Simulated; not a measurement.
# Pb2F2Cl2, a composed functional: a self-consistent calculation at fixed positions

Program: an electronic-structure code (development build), plane waves with its own PAW datasets. The cell matches entry 9009176 of the Crystallography Open Database, at 0.995 times its volume per atom.

## Input

Lengths are in Å, energies in eV and positions fractional. Keys for the starting density, mixing and convergence are left out.

```yaml
crystal:
  lattice:
    - [4.09961157, 0.0, 0.0]
    - [0.0, 4.09961157, 0.0]
    - [0.0, 0.0, 7.21875101]
  atoms:
    - { symbol: Pb, position: [0.0, 0.5, 0.2] }
    - { symbol: Pb, position: [0.5, 0.0, 0.8] }
    - { symbol: F, position: [0.0, 0.0, 0.0] }
    - { symbol: F, position: [0.5, 0.5, 0.0] }
    - { symbol: Cl, position: [0.0, 0.5, 0.65] }
    - { symbol: Cl, position: [0.5, 0.0, 0.35] }
kpoints:
  mp_grid: { grid: [5, 5, 3], shift: [0.5, 0.5, 0.0] }
magnetization:
  spin_polarized: false
scf:
  occupations: { method: gaussian, width: 0.0455 }
  lower_state_search: "off"
hamiltonian:
  pseudopotentials: { kind: paw }
  xc: { exchange: { pbe: 0.86, b88: 0.14 }, correlation: lyp }
basis:
  ecutwfc: 420
```

## Result

- Free energy: -27581.4829 eV per cell, -4596.9138 eV per atom (its zero depends on the PAW datasets)
- Energy extrapolated to zero smearing: -27581.4829 eV per cell
- Valence electrons: 56
- k-points at the start of the run: 12
- Spin: not polarised

Electrons near each atom are the smooth valence density's integral over a sphere (radii in Å: Pb 1.40, F 0.96, Cl 1.28). The spheres may overlap, only waves up to 11 Å⁻¹ are summed, and the values aren't ionic charges.

| Atom | Electrons |
|---|---|
| Pb 1 | 11.75 |
| Pb 2 | 11.75 |
| F 3 | 6.70 |
| F 4 | 6.70 |
| Cl 5 | 6.21 |
| Cl 6 | 6.21 |

Long-wave Fourier components of the smooth valence density, as its integral over the cell times exp(-iG·r), in electrons:

| h k l | d, Å | Re | Im |
|---|---|---|---|
| 0 0 1 | 7.219 | 13.6 | 0.00 |
| 0 0 2 | 3.609 | -4.97 | 0.00 |
| 0 1 1 | 3.565 | 0.00 | 9.37 |
| 0 1 -1 | 3.565 | 0.00 | -9.37 |
| 1 0 1 | 3.565 | 0.00 | -9.37 |
| 1 0 -1 | 3.565 | 0.00 | 9.37 |
| 1 1 0 | 2.899 | -10.3 | 0.00 |
| 1 -1 0 | 2.899 | -10.3 | 0.00 |
| 0 1 2 | 2.709 | 0.00 | 13.5 |
| 0 1 -2 | 2.709 | 0.00 | -13.5 |
| 1 0 2 | 2.709 | 0.00 | -13.5 |
| 1 0 -2 | 2.709 | 0.00 | 13.5 |
| 1 1 1 | 2.690 | 9.75 | 0.00 |
| 1 1 -1 | 2.690 | 9.75 | 0.00 |

This state isn't known to be the ground state.
